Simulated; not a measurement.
# Au10Eu2, r2SCAN +U: a self-consistent calculation at fixed positions

Program: an electronic-structure code (development build), plane waves with its own PAW datasets. The cell matches entry 1510555 of the Crystallography Open Database, at 0.963 times its volume per atom.

## Input

Lengths are in Å, energies in eV and positions fractional. Keys for the starting density, mixing and convergence are left out.

```yaml
crystal:
  lattice:
    - [5.50639399, 0.0, 0.0]
    - [-5.50639399, 9.53735879, 0.0]
    - [0.0, 0.0, 4.51788961]
  atoms:
    - { symbol: Au, position: [0.3333, 0.33335, 0.0] }
    - { symbol: Au, position: [0.3333, 0.83335, 0.0] }
    - { symbol: Au, position: [0.6666, 0.16665, 0.0] }
    - { symbol: Au, position: [0.6666, 0.66665, 0.0] }
    - { symbol: Eu, position: [0.0, 0.0, 0.0] }
    - { symbol: Eu, position: [0.0, 0.5, 0.0] }
    - { symbol: Au, position: [0.5, 0.0, 0.5] }
    - { symbol: Au, position: [0.5, 0.5, 0.5] }
    - { symbol: Au, position: [0.5, 0.25, 0.5] }
    - { symbol: Au, position: [0.5, 0.75, 0.5] }
    - { symbol: Au, position: [0.0, 0.25, 0.5] }
    - { symbol: Au, position: [0.0, 0.75, 0.5] }
kpoints:
  mp_grid: { grid: [4, 2, 4], shift: [0.0, 0.0, 0.5] }
magnetization:
  spin_polarized: true
scf:
  occupations: { method: fermi_dirac }
hamiltonian:
  pseudopotentials: { kind: paw }
  xc: r2scan
  hubbard:
    projectors: all-electron-ortho-atomic
    sites: [{ species: Eu, l: f, u: 6.82, j: 0.71 }]
basis:
  ecutwfc: 500
```

## Result

- Free energy: -149200.1021 eV per cell, -12433.3418 eV per atom (its zero depends on the PAW datasets)
- Energy extrapolated to zero smearing: -149200.0074 eV per cell
- Valence electrons: 224
- k-points at the start of the run: 10
- Spin: collinear

Electrons near each atom are the smooth valence density's integral over a sphere (radii in Å: Au 1.40, Eu 1.40). The spheres may overlap, only waves up to 11 Å⁻¹ are summed, and the values aren't ionic charges. The spin moments are the program's own, from other spheres that don't overlap.

| Atom | Electrons | Spin moment, μB |
|---|---|---|
| Au 1 | 18.02 | 0.00 |
| Au 2 | 18.02 | 0.00 |
| Au 3 | 18.02 | 0.00 |
| Au 4 | 18.02 | 0.00 |
| Eu 5 | 14.85 | 6.96 |
| Eu 6 | 14.85 | 6.96 |
| Au 7 | 18.02 | 0.01 |
| Au 8 | 18.02 | 0.01 |
| Au 9 | 18.02 | 0.01 |
| Au 10 | 18.02 | 0.01 |
| Au 11 | 18.02 | 0.01 |
| Au 12 | 18.02 | 0.01 |

Long-wave Fourier components of the smooth valence density, as its integral over the cell times exp(-iG·r), in electrons:

| h k l | d, Å | Re | Im |
|---|---|---|---|
| 0 2 0 | 4.769 | -35.9 | 0.00 |
| 1 0 0 | 4.769 | -35.9 | -0.01 |
| 1 -2 0 | 4.769 | -35.9 | -0.01 |
| 0 0 1 | 4.518 | -4.60 | 0.00 |
| 0 2 1 | 3.280 | 21.0 | 0.00 |
| 0 2 -1 | 3.280 | 21.0 | 0.00 |
| 1 0 1 | 3.280 | 21.0 | -0.01 |
| 1 0 -1 | 3.280 | 21.0 | -0.01 |
| 1 -2 1 | 3.280 | 21.0 | -0.01 |
| 1 -2 -1 | 3.280 | 21.0 | -0.01 |
| 1 2 0 | 2.753 | 39.6 | 0.01 |
| 1 -4 0 | 2.753 | 39.6 | 0.01 |
| 2 -2 0 | 2.753 | 39.6 | 0.03 |
| 0 4 0 | 2.384 | 52.0 | 0.00 |

This state isn't known to be the ground state.
